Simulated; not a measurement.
# Ba2Ti2O6, r2SCAN +U: a self-consistent calculation at fixed positions

Program: an electronic-structure code (development build), plane waves with its own PAW datasets. The cell matches entry 9014668 of the Crystallography Open Database, at 0.995 times its volume per atom.

## Input

Lengths are in Å, energies in eV and positions fractional. Keys for the starting density, mixing and convergence are left out.

```yaml
crystal:
  lattice:
    - [3.99214538, 3.99214538, 0.0]
    - [3.99214538, -3.99214538, 0.0]
    - [0.0, 0.0, 4.01550644]
  atoms:
    - { symbol: Ba, position: [0.0, 0.0, 0.0] }
    - { symbol: Ba, position: [0.5, 0.5, 0.0] }
    - { symbol: Ti, position: [0.0, 0.5, 0.5021] }
    - { symbol: Ti, position: [0.5, 0.0, 0.5021] }
    - { symbol: O, position: [0.0, 0.5, 0.9847] }
    - { symbol: O, position: [0.5, 0.0, 0.9847] }
    - { symbol: O, position: [0.25, 0.25, 0.513] }
    - { symbol: O, position: [0.75, 0.75, 0.513] }
    - { symbol: O, position: [0.25, 0.75, 0.513] }
    - { symbol: O, position: [0.75, 0.25, 0.513] }
kpoints:
  mp_grid: { grid: [3, 3, 5], shift: [0.0, 0.0, 0.0] }
magnetization:
  spin_polarized: true
scf:
  occupations: { method: fermi_dirac }
hamiltonian:
  pseudopotentials: { kind: paw }
  xc: r2scan
  hubbard:
    projectors: all-electron-ortho-atomic
    sites: [{ species: Ti, l: d, u_eff: 3.5 }]
basis:
  ecutwfc: 500
```

## Result

- Free energy: -20361.5652 eV per cell, -2036.1565 eV per atom (its zero depends on the PAW datasets)
- Energy extrapolated to zero smearing: -20361.5652 eV per cell
- Valence electrons: 80
- k-points at the start of the run: 9
- Spin: collinear, with every site's spin moment under 0.01 μB

Electrons near each atom are the smooth valence density's integral over a sphere (radii in Å: Ba 1.40, Ti 1.40, O 0.95). The spheres may overlap, only waves up to 11 Å⁻¹ are summed, and the values aren't ionic charges.

| Atom | Electrons |
|---|---|
| Ba 1 | 7.44 |
| Ba 2 | 7.44 |
| Ti 3 | 11.57 |
| Ti 4 | 11.57 |
| O 5 | 5.76 |
| O 6 | 5.76 |
| O 7 | 5.77 |
| O 8 | 5.77 |
| O 9 | 5.77 |
| O 10 | 5.77 |

Long-wave Fourier components of the smooth valence density, as its integral over the cell times exp(-iG·r), in electrons:

| h k l | d, Å | Re | Im |
|---|---|---|---|
| 0 0 1 | 4.016 | -16.9 | 2.97 |
| 1 1 0 | 3.992 | -16.9 | 0.00 |
| 1 -1 0 | 3.992 | -16.9 | 0.00 |
| 1 1 1 | 2.831 | 10.8 | -1.05 |
| 1 1 -1 | 2.831 | 10.8 | 1.05 |
| 1 -1 1 | 2.831 | 10.8 | -1.05 |
| 1 -1 -1 | 2.831 | 10.8 | 1.05 |
| 0 2 0 | 2.823 | 10.7 | 0.00 |
| 2 0 0 | 2.823 | 10.7 | 0.00 |
| 0 2 1 | 2.309 | 14.3 | -0.33 |
| 0 2 -1 | 2.309 | 14.3 | 0.33 |
| 2 0 1 | 2.309 | 14.3 | -0.33 |
| 2 0 -1 | 2.309 | 14.3 | 0.33 |
| 0 0 2 | 2.008 | 29.6 | -1.06 |

This state isn't known to be the ground state.
